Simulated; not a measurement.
# H8Rh2Ir4, PBE: a self-consistent calculation at fixed positions

Program: an electronic-structure code (development build), plane waves with its own PAW datasets. The cell is a known structure type with other elements put in, at an estimated volume. It was generated, and needn't be a real material.

## Input

Lengths are in Å, energies in eV and positions fractional. Keys for the starting density, mixing and convergence are left out.

```yaml
crystal:
  lattice:
    - [3.434141, 4.123334, 0.0]
    - [3.434141, -4.123334, 0.0]
    - [0.0, 0.0, -4.729272]
  atoms:
    - { symbol: H, position: [0.277, 0.723, 0.515] }
    - { symbol: H, position: [0.723, 0.277, 0.015] }
    - { symbol: H, position: [0.723, 0.277, 0.485] }
    - { symbol: H, position: [0.277, 0.723, 0.985] }
    - { symbol: Rh, position: [0.135, 0.865, 0.75] }
    - { symbol: Rh, position: [0.865, 0.135, 0.25] }
    - { symbol: H, position: [0.8779, 0.6541, 0.75] }
    - { symbol: H, position: [0.1221, 0.3459, 0.25] }
    - { symbol: H, position: [0.6541, 0.8779, 0.25] }
    - { symbol: H, position: [0.3459, 0.1221, 0.75] }
    - { symbol: Ir, position: [0.649, 0.931, 0.75] }
    - { symbol: Ir, position: [0.351, 0.069, 0.25] }
    - { symbol: Ir, position: [0.931, 0.649, 0.25] }
    - { symbol: Ir, position: [0.069, 0.351, 0.75] }
kpoints:
  mp_grid: { grid: [4, 4, 4], shift: [0.5, 0.5, 0.0] }
magnetization:
  spin_polarized: false
scf:
  occupations: { method: fermi_dirac }
  lower_state_search: "off"
hamiltonian:
  pseudopotentials: { kind: paw }
  xc: pbe
basis:
  ecutwfc: 420
```

## Result

- Free energy: -60666.4354 eV per cell, -4333.3168 eV per atom (its zero depends on the PAW datasets)
- Energy extrapolated to zero smearing: -60666.2928 eV per cell
- Valence electrons: 110
- k-points at the start of the run: 18
- Spin: not polarised

Electrons near each atom are the smooth valence density's integral over a sphere (radii in Å: H 0.66, Rh 1.40, Ir 1.40). The spheres may overlap, only waves up to 11 Å⁻¹ are summed, and the values aren't ionic charges.

| Atom | Electrons |
|---|---|
| H 1 | 0.65 |
| H 2 | 0.65 |
| H 3 | 0.65 |
| H 4 | 0.65 |
| Rh 5 | 17.02 |
| Rh 6 | 17.02 |
| H 7 | 0.68 |
| H 8 | 0.68 |
| H 9 | 0.68 |
| H 10 | 0.68 |
| Ir 11 | 15.78 |
| Ir 12 | 15.78 |
| Ir 13 | 15.78 |
| Ir 14 | 15.78 |

Long-wave Fourier components of the smooth valence density, as its integral over the cell times exp(-iG·r), in electrons:

| h k l | d, Å | Re | Im |
|---|---|---|---|
| 0 1 0 | 5.278 | 27.6 | 0.00 |
| 1 0 0 | 5.278 | 27.6 | 0.00 |
| 1 -1 0 | 4.123 | -15.7 | 0.00 |
| 0 1 1 | 3.522 | -9.62 | 0.00 |
| 0 1 -1 | 3.522 | 9.62 | 0.00 |
| 1 0 1 | 3.522 | 9.62 | 0.00 |
| 1 0 -1 | 3.522 | -9.62 | 0.00 |
| 1 1 0 | 3.434 | -15.3 | 0.00 |
| 1 -1 1 | 3.108 | -16.0 | 0.00 |
| 1 -1 -1 | 3.108 | 16.0 | 0.00 |
| 0 2 0 | 2.639 | 1.15 | 0.00 |
| 2 0 0 | 2.639 | 1.15 | 0.00 |
| 1 -2 0 | 2.552 | -21.7 | 0.00 |
| 2 -1 0 | 2.552 | -21.7 | 0.00 |

This state isn't known to be the ground state.
